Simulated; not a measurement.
# O, PBE: a self-consistent calculation at fixed positions

Program: an electronic-structure code (development build), plane waves with its own PAW datasets. The system is an isolated atom, molecule or cluster in a periodic box.

## Input

Lengths are in Å, energies in eV and positions fractional. Keys for the starting density, mixing and convergence are left out.

```yaml
crystal:
  lattice:
    - [5.353829, 0.0, 0.0]
    - [0.0, 9.633794, 0.0]
    - [0.0, 0.0, 6.680903]
  atoms:
    - { symbol: O, position: [0.661094, 0.219147, 0.411206] }
kpoints:
  mp_grid: { grid: [1, 1, 1], shift: [0.0, 0.0, 0.0] }
magnetization:
  spin_polarized: false
scf:
  occupations: { method: fermi_dirac }
  lower_state_search: "off"
hamiltonian:
  pseudopotentials: { kind: paw }
  xc: pbe
basis:
  ecutwfc: 420
```

## Result

- Free energy: -560.3263 eV per cell, -560.3263 eV per atom (its zero depends on the PAW datasets)
- Energy extrapolated to zero smearing: -560.1354 eV per cell
- Valence electrons: 6
- k-points at the start of the run: 1
- Spin: not polarised

Electrons near each atom are the smooth valence density's integral over a sphere (radii in Å: O 0.95). The spheres may overlap, only waves up to 11 Å⁻¹ are summed, and the values aren't ionic charges.

| Atom | Electrons |
|---|---|
| O 1 | 5.00 |

Long-wave Fourier components of the smooth valence density, as its integral over the cell times exp(-iG·r), in electrons:

| h k l | d, Å | Re | Im |
|---|---|---|---|
| 0 1 0 | 9.634 | 1.11 | -5.67 |
| 0 0 1 | 6.681 | -4.70 | -2.94 |
| 0 1 1 | 5.490 | -3.65 | 3.90 |
| 0 1 -1 | 5.490 | 1.90 | 4.99 |
| 1 0 0 | 5.354 | -2.82 | 4.51 |
| 0 2 0 | 4.817 | -4.79 | -1.95 |
| 1 1 0 | 4.680 | 3.75 | 3.51 |
| 1 -1 0 | 4.680 | -4.79 | -1.83 |
| 1 0 1 | 4.178 | 4.44 | -2.17 |
| 1 0 -1 | 4.178 | 0.00 | -4.94 |
| 0 2 1 | 3.907 | 2.81 | 3.90 |
| 0 2 -1 | 3.907 | 4.73 | -0.81 |
| 1 1 1 | 3.833 | -1.23 | -4.61 |
| 1 1 -1 | 3.833 | -4.68 | -0.92 |

This state isn't known to be the ground state.
